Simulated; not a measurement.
# V2Ba2Te6, PBEsol: a self-consistent calculation at fixed positions

Program: an electronic-structure code (development build), plane waves with its own PAW datasets. The cell is a known structure type with other elements put in, at an estimated volume. It was generated, and needn't be a real material.

## Input

Lengths are in Å, energies in eV and positions fractional. Keys for the starting density, mixing and convergence are left out.

```yaml
crystal:
  lattice:
    - [3.732355, 6.464627, 0.0]
    - [-3.732355, 6.464627, 0.0]
    - [0.0, 0.0, 6.252162]
  atoms:
    - { symbol: V, position: [0.0, 0.0, 0.0] }
    - { symbol: V, position: [0.0, 0.0, 0.5] }
    - { symbol: Ba, position: [0.3333, 0.3334, 0.75] }
    - { symbol: Ba, position: [0.6666, 0.6667, 0.25] }
    - { symbol: Te, position: [0.1684, 0.1684, 0.25] }
    - { symbol: Te, position: [0.8316, 0.3368, 0.75] }
    - { symbol: Te, position: [0.6632, 0.1684, 0.25] }
    - { symbol: Te, position: [0.8316, 0.8316, 0.75] }
    - { symbol: Te, position: [0.1684, 0.6632, 0.25] }
    - { symbol: Te, position: [0.3368, 0.8316, 0.75] }
kpoints:
  mp_grid: { grid: [3, 3, 3], shift: [0.0, 0.0, 0.0] }
magnetization:
  spin_polarized: false
scf:
  occupations: { method: cold, width: 0.0329 }
  lower_state_search: "off"
hamiltonian:
  pseudopotentials: { kind: paw }
  xc: pbesol
basis:
  ecutwfc: 420
```

## Result

- Free energy: -58912.4123 eV per cell, -5891.2412 eV per atom (its zero depends on the PAW datasets)
- Energy extrapolated to zero smearing: -58912.4096 eV per cell
- Valence electrons: 142
- k-points at the start of the run: 8
- Spin: not polarised

Electrons near each atom are the smooth valence density's integral over a sphere (radii in Å: V 1.40, Ba 1.40, Te 1.40). The spheres may overlap, only waves up to 11 Å⁻¹ are summed, and the values aren't ionic charges.

| Atom | Electrons |
|---|---|
| V 1 | 12.20 |
| V 2 | 12.20 |
| Ba 3 | 7.29 |
| Ba 4 | 7.29 |
| Te 5 | 14.18 |
| Te 6 | 14.18 |
| Te 7 | 14.18 |
| Te 8 | 14.18 |
| Te 9 | 14.18 |
| Te 10 | 14.18 |

Long-wave Fourier components of the smooth valence density, as its integral over the cell times exp(-iG·r), in electrons:

| h k l | d, Å | Re | Im |
|---|---|---|---|
| 0 1 0 | 6.465 | 28.7 | 0.00 |
| 1 0 0 | 6.465 | 28.7 | 0.00 |
| 1 1 0 | 6.465 | 28.7 | 0.00 |
| 0 1 1 | 4.494 | -11.9 | 0.00 |
| 0 1 -1 | 4.494 | 11.9 | 0.00 |
| 1 0 1 | 4.494 | -11.9 | 0.00 |
| 1 0 -1 | 4.494 | 11.9 | 0.00 |
| 1 1 1 | 4.494 | 11.9 | 0.00 |
| 1 1 -1 | 4.494 | -11.9 | 0.00 |
| 1 -1 0 | 3.732 | 6.12 | 0.01 |
| 1 2 0 | 3.732 | 6.12 | 0.00 |
| 2 1 0 | 3.732 | 6.12 | 0.00 |
| 0 2 0 | 3.232 | -16.3 | 0.00 |
| 2 0 0 | 3.232 | -16.3 | 0.00 |

This state isn't known to be the ground state.
